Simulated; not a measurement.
# Ge2Nb, PBE: a self-consistent calculation at fixed positions

Program: an electronic-structure code (development build), plane waves with its own PAW datasets. The cell is a known structure type with other elements put in, then strained and with its atoms displaced. It was generated, and needn't be a real material.

## Input

Lengths are in Å, energies in eV and positions fractional. Keys for the starting density, mixing and convergence are left out.

```yaml
crystal:
  lattice:
    - [-0.028744, 3.331563, 0.009884]
    - [3.314404, -0.028744, -0.045621]
    - [1.699114, 1.639216, -4.133459]
  atoms:
    - { symbol: Ge, position: [0.309408, 0.327448, 0.337681] }
    - { symbol: Ge, position: [0.688676, 0.651551, 0.678957] }
    - { symbol: Nb, position: [0.967099, 0.022563, 0.015645] }
kpoints:
  mp_grid: { grid: [6, 6, 5], shift: [0.0, 0.5, 0.5] }
magnetization:
  spin_polarized: false
scf:
  occupations: { method: fermi_dirac }
  lower_state_search: "off"
hamiltonian:
  pseudopotentials: { kind: paw }
  xc: pbe
basis:
  ecutwfc: 420
```

## Result

- Free energy: -13142.6757 eV per cell, -4380.8919 eV per atom (its zero depends on the PAW datasets)
- Energy extrapolated to zero smearing: -13142.6616 eV per cell
- Valence electrons: 41
- k-points at the start of the run: 90
- Spin: not polarised

Electrons near each atom are the smooth valence density's integral over a sphere (radii in Å: Ge 1.40, Nb 1.40). The spheres may overlap, only waves up to 11 Å⁻¹ are summed, and the values aren't ionic charges.

| Atom | Electrons |
|---|---|
| Ge 1 | 13.35 |
| Ge 2 | 13.35 |
| Nb 3 | 11.62 |

Long-wave Fourier components of the smooth valence density, as the integral over the cell of the density times exp(-iG·r), in electrons:

| h k l | d, Å | Re | Im |
|---|---|---|---|
| 0 0 1 | 4.114 | -1.74 | -0.34 |
| 0 1 1 | 3.103 | -2.92 | -1.84 |
| 1 0 0 | 3.094 | -0.38 | 1.42 |
| 1 0 1 | 3.082 | -5.58 | 1.35 |
| 0 1 0 | 3.045 | -3.38 | -1.67 |
| 1 -1 0 | 2.369 | 20.9 | 0.70 |
| 1 1 1 | 2.329 | 21.0 | 0.16 |
| 0 1 2 | 2.142 | 19.3 | -1.97 |
| 1 0 -1 | 2.123 | 19.1 | 2.11 |
| 1 0 2 | 2.112 | 18.9 | -1.43 |
| 0 1 -1 | 2.085 | 18.9 | 1.61 |
| 1 -1 -1 | 2.075 | -5.79 | 1.78 |
| 0 0 2 | 2.057 | -4.28 | 0.10 |
| 1 1 2 | 2.040 | -1.42 | -0.33 |

This state isn't known to be the ground state.
